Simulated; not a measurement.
# Hg3Ge2S8K2, a composed functional: a self-consistent calculation at fixed positions

Program: an electronic-structure code (development build), plane waves with its own PAW datasets. The cell is strained, with displaced atoms. It was generated, and needn't be a real material.

## Input

Lengths are in Å, energies in eV and positions fractional. Keys for the starting density, mixing and convergence are left out.

```yaml
crystal:
  lattice:
    - [4.73587, 4.127695, -0.004759]
    - [4.724299, -4.114416, -0.001969]
    - [0.777041, 0.004295, -9.49482]
  atoms:
    - { symbol: Hg, position: [0.639898, 0.382073, 0.509363] }
    - { symbol: Hg, position: [0.157448, 0.8463, 0.515515] }
    - { symbol: Hg, position: [0.466641, 0.521226, 0.995735] }
    - { symbol: Ge, position: [0.11558, 0.397069, 0.255166] }
    - { symbol: Ge, position: [0.560642, 0.899713, 0.721491] }
    - { symbol: S, position: [0.197597, 0.263956, 0.45796] }
    - { symbol: S, position: [0.721062, 0.782135, 0.546317] }
    - { symbol: S, position: [0.258487, 0.270269, 0.081784] }
    - { symbol: S, position: [0.71305, 0.732047, 0.927572] }
    - { symbol: S, position: [0.749224, 0.408672, 0.273263] }
    - { symbol: S, position: [0.626042, 0.248797, 0.727185] }
    - { symbol: S, position: [0.182761, 0.749727, 0.249286] }
    - { symbol: S, position: [0.208166, 0.854427, 0.773777] }
    - { symbol: K, position: [0.609259, 0.945241, 0.218465] }
    - { symbol: K, position: [0.076882, 0.340072, 0.750881] }
kpoints:
  mp_grid: { grid: [3, 3, 2], shift: [0.0, 0.0, 0.0] }
magnetization:
  spin_polarized: false
scf:
  occupations: { method: fermi_dirac, width: 0.0824 }
  lower_state_search: "off"
hamiltonian:
  pseudopotentials: { kind: paw }
  xc: { exchange: r2scan, correlation: pbesol }
basis:
  ecutwfc: 500
```

## Result

- Free energy: -60511.1159 eV per cell, -4034.0744 eV per atom (its zero depends on the PAW datasets)
- Energy extrapolated to zero smearing: -60511.1159 eV per cell
- Valence electrons: 154
- k-points at the start of the run: 10
- Spin: not polarised

Electrons near each atom are the smooth valence density's integral over a sphere (radii in Å: Hg 1.40, Ge 1.40, S 1.32, K 1.40). The spheres may overlap, only waves up to 11 Å⁻¹ are summed, and the values aren't ionic charges.

| Atom | Electrons |
|---|---|
| Hg 1 | 18.84 |
| Hg 2 | 18.48 |
| Hg 3 | 18.82 |
| Ge 4 | 13.65 |
| Ge 5 | 13.39 |
| S 6 | 5.49 |
| S 7 | 5.58 |
| S 8 | 5.76 |
| S 9 | 5.50 |
| S 10 | 5.48 |
| S 11 | 5.59 |
| S 12 | 5.30 |
| S 13 | 5.33 |
| K 14 | 7.85 |
| K 15 | 7.87 |

Long-wave Fourier components of the smooth valence density, as its integral over the cell times exp(-iG·r), in electrons:

| h k l | d, Å | Re | Im |
|---|---|---|---|
| 0 0 1 | 9.494 | -21.6 | 3.14 |
| 1 0 0 | 6.214 | -21.0 | -7.92 |
| 0 1 0 | 6.197 | -19.0 | 2.18 |
| 1 0 1 | 5.335 | -24.6 | -17.3 |
| 0 1 1 | 5.321 | -24.6 | 16.8 |
| 1 0 -1 | 5.074 | -6.28 | 9.12 |
| 0 1 -1 | 5.067 | -4.17 | -14.2 |
| 0 0 2 | 4.747 | 8.08 | -9.25 |
| 1 1 0 | 4.714 | 9.79 | -6.53 |
| 1 1 1 | 4.368 | -6.87 | 9.17 |
| 1 -1 0 | 4.121 | 0.20 | 0.81 |
| 1 1 -1 | 4.090 | -20.0 | 0.20 |
| 1 0 2 | 3.876 | -14.6 | 5.90 |
| 0 1 2 | 3.870 | -16.9 | -0.88 |

This state isn't known to be the ground state.
